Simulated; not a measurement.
# CmO, r2SCAN +U: a self-consistent calculation at fixed positions

Program: an electronic-structure code (development build), plane waves with its own PAW datasets. The cell is strained, with displaced atoms. It was generated, and needn't be a real material.

## Input

Lengths are in Å, energies in eV and positions fractional. Keys for the starting density, mixing and convergence are left out.

```yaml
crystal:
  lattice:
    - [0.051207, 2.637979, 2.580129]
    - [2.613133, 0.029841, 2.601495]
    - [2.58522, 2.631432, 0.057755]
  atoms:
    - { symbol: Cm, position: [0.036405, 0.940317, 0.994821] }
    - { symbol: O, position: [0.502057, 0.37122, 0.620999] }
kpoints:
  mp_grid: { grid: [6, 6, 6], shift: [0.5, 0.0, 0.5] }
magnetization:
  spin_polarized: false
scf:
  occupations: { method: fermi_dirac }
hamiltonian:
  pseudopotentials: { kind: paw }
  xc: r2scan
  hubbard:
    projectors: all-electron-ortho-atomic
    sites:
      - { species: Cm, l: f, u_eff: 6.14 }
      - { species: O, l: p, u_eff: 4.04 }
basis:
  ecutwfc: 500
```

## Result

- Free energy: -16762.6931 eV per cell, -8381.3466 eV per atom (its zero depends on the PAW datasets)
- Energy extrapolated to zero smearing: -16762.6931 eV per cell
- Valence electrons: 24
- k-points at the start of the run: 108
- Spin: not polarised

Electrons near each atom are the smooth valence density's integral over a sphere (radii in Å: Cm 1.40, O 0.95). The spheres may overlap, only waves up to 11 Å⁻¹ are summed, and the values aren't ionic charges.

| Atom | Electrons |
|---|---|
| Cm 1 | 15.65 |
| O 2 | 5.73 |

Eigenvalues of the Hubbard occupation matrices (for one spin):

- Cm 1 5f: 0.00 0.01 0.01 0.97 0.98 0.98 0.99
- O 2 2p: 0.83 0.83 0.83

Long-wave Fourier components of the smooth valence density, as the integral over the cell of the density times exp(-iG·r), in electrons:

| h k l | d, Å | Re | Im |
|---|---|---|---|
| 1 1 1 | 3.038 | 5.13 | 1.61 |
| 0 1 0 | 2.993 | 5.95 | 0.26 |
| 1 0 0 | 2.958 | 4.87 | -2.14 |
| 0 0 1 | 2.948 | 6.36 | 3.39 |
| 1 0 1 | 2.619 | 11.4 | -4.60 |
| 0 1 1 | 2.573 | 11.8 | 3.50 |
| 1 1 0 | 2.561 | 11.1 | 4.16 |
| 2 1 1 | 1.844 | 7.44 | -0.16 |
| 1 2 1 | 1.843 | 5.83 | 4.50 |
| 1 1 2 | 1.843 | 6.66 | -0.78 |
| 1 -1 0 | 1.828 | 5.63 | -4.59 |
| 0 1 -1 | 1.819 | 4.34 | 4.19 |
| 1 0 -1 | 1.788 | 6.15 | 0.59 |
| 2 1 2 | 1.588 | 1.86 | 1.32 |

This state isn't known to be the ground state. Spin polarisation was switched off, and a magnetic state may lie much lower.
